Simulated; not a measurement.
# AlCd2Mg, r2SCAN: a self-consistent calculation at fixed positions

Program: an electronic-structure code (development build), plane waves with its own PAW datasets. The cell is a known structure type with other elements put in, then strained and with its atoms displaced. It was generated, and needn't be a real material.

## Input

Lengths are in Å, energies in eV and positions fractional. Keys for the starting density, mixing and convergence are left out.

```yaml
crystal:
  lattice:
    - [-0.010528, 3.548994, 3.643551]
    - [3.451688, 0.020596, 3.612427]
    - [3.457034, 3.523216, 0.01525]
  atoms:
    - { symbol: Al, position: [0.003361, 0.974247, 0.019978] }
    - { symbol: Cd, position: [0.288194, 0.262669, 0.205453] }
    - { symbol: Cd, position: [0.713297, 0.790103, 0.74368] }
    - { symbol: Mg, position: [0.571446, 0.524082, 0.428313] }
kpoints:
  mp_grid: { grid: [5, 5, 5], shift: [0.0, 0.0, 0.0] }
magnetization:
  spin_polarized: false
scf:
  occupations: { method: tetrahedron }
  lower_state_search: "off"
hamiltonian:
  pseudopotentials: { kind: paw }
  xc: r2scan
basis:
  ecutwfc: 500
```

## Result

- Free energy: -19002.5715 eV per cell, -4750.6429 eV per atom (its zero depends on the PAW datasets)
- Valence electrons: 53
- k-points at the start of the run: 63
- Spin: not polarised

Electrons near each atom are the smooth valence density's integral over a sphere (radii in Å: Al 1.40, Cd 1.40, Mg 1.40). The spheres may overlap, only waves up to 11 Å⁻¹ are summed, and the values aren't ionic charges.

| Atom | Electrons |
|---|---|
| Al 1 | 1.79 |
| Cd 2 | 18.75 |
| Cd 3 | 18.76 |
| Mg 4 | 8.81 |

Long-wave Fourier components of the smooth valence density, as its integral over the cell times exp(-iG·r), in electrons:

| h k l | d, Å | Re | Im |
|---|---|---|---|
| 1 0 0 | 4.105 | -13.4 | 3.51 |
| 1 1 1 | 4.089 | -5.74 | 1.21 |
| 0 0 1 | 4.067 | -2.19 | -3.05 |
| 0 1 0 | 4.059 | -3.97 | 0.95 |
| 1 1 0 | 3.620 | -22.2 | 0.84 |
| 1 0 1 | 3.526 | -20.8 | -4.68 |
| 0 1 1 | 3.460 | -20.8 | 2.43 |
| 2 1 1 | 2.542 | 28.3 | -4.03 |
| 0 1 -1 | 2.510 | 27.5 | -11.1 |
| 1 0 -1 | 2.507 | 25.7 | -8.65 |
| 1 2 1 | 2.496 | 29.1 | -5.99 |
| 1 -1 0 | 2.471 | 27.8 | 1.63 |
| 1 1 2 | 2.467 | 28.8 | 5.30 |
| 2 1 0 | 2.179 | 4.41 | 3.93 |

This state isn't known to be the ground state.
